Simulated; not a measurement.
# V4ZrZn, a composed functional: a self-consistent calculation at fixed positions

Program: an electronic-structure code (development build), plane waves with its own PAW datasets. The cell is a known structure type with other elements put in, at an estimated volume. It was generated, and needn't be a real material.

## Input

Lengths are in Å, energies in eV and positions fractional. Keys for the starting density, mixing and convergence are left out.

```yaml
crystal:
  lattice:
    - [0.0, 3.521245, 3.521245]
    - [3.521245, 0.0, 3.521245]
    - [3.521245, 3.521245, 0.0]
  atoms:
    - { symbol: V, position: [0.625, 0.625, 0.625], spin: 2.0 }
    - { symbol: V, position: [0.125, 0.625, 0.625], spin: 2.0 }
    - { symbol: V, position: [0.625, 0.625, 0.125], spin: 2.0 }
    - { symbol: V, position: [0.625, 0.125, 0.625], spin: 2.0 }
    - { symbol: Zr, position: [0.0, 0.0, 0.0] }
    - { symbol: Zn, position: [0.25, 0.25, 0.25] }
kpoints:
  mp_grid: { grid: [5, 5, 5], shift: [0, 0, 0] }
magnetization:
  spin_polarized: true
scf:
  occupations: { method: fermi_dirac }
hamiltonian:
  pseudopotentials: { kind: paw }
  xc:
    exchange: pbe
    correlation: pbe
    exx: [{ coeff: 0.226, omega: 0.59 }, { coeff: 0.072 }]
basis:
  ecutwfc: 420
```

## Result

- Free energy: -19149.1277 eV per cell, -3191.5213 eV per atom (its zero depends on the PAW datasets)
- Energy extrapolated to zero smearing: -19149.0630 eV per cell
- Valence electrons: 76
- k-points at the start of the run: 10
- Spin: collinear
- Total spin moment of the cell: about 0.0 μB

Electrons near each atom are the smooth valence density's integral over a sphere (radii in Å: V 1.40, Zr 1.40, Zn 1.40). The spheres may overlap, only waves up to 11 Å⁻¹ are summed, and the values aren't ionic charges. The spin moments are the program's own, from other spheres that don't overlap.

| Atom | Electrons | Spin moment, μB |
|---|---|---|
| V 1 | 12.63 | -1.23 |
| V 2 | 12.63 | -1.23 |
| V 3 | 12.63 | 1.23 |
| V 4 | 12.63 | 1.23 |
| Zr 5 | 10.24 | 0.00 |
| Zn 6 | 11.47 | 0.00 |

Long-wave Fourier components of the smooth valence density, as its integral over the cell times exp(-iG·r), in electrons:

| h k l | d, Å | Re | Im |
|---|---|---|---|
| 0 0 1 | 4.066 | -6.24 | 4.47 |
| 0 1 0 | 4.066 | -6.24 | 4.47 |
| 1 0 0 | 4.066 | -6.24 | 4.47 |
| 1 1 1 | 4.066 | -6.24 | -4.47 |
| 0 1 1 | 3.521 | -2.19 | 0.00 |
| 1 0 1 | 3.521 | -2.23 | 0.00 |
| 1 1 0 | 3.521 | -2.23 | 0.00 |
| 0 1 -1 | 2.490 | 12.2 | 0.00 |
| 1 0 -1 | 2.490 | 12.3 | 0.00 |
| 1 1 2 | 2.490 | 12.3 | 0.00 |
| 1 2 1 | 2.490 | 12.3 | 0.00 |
| 1 -1 0 | 2.490 | 12.3 | 0.00 |
| 2 1 1 | 2.490 | 12.2 | 0.00 |
| 0 1 2 | 2.123 | 12.0 | 15.2 |

This state isn't known to be the ground state.
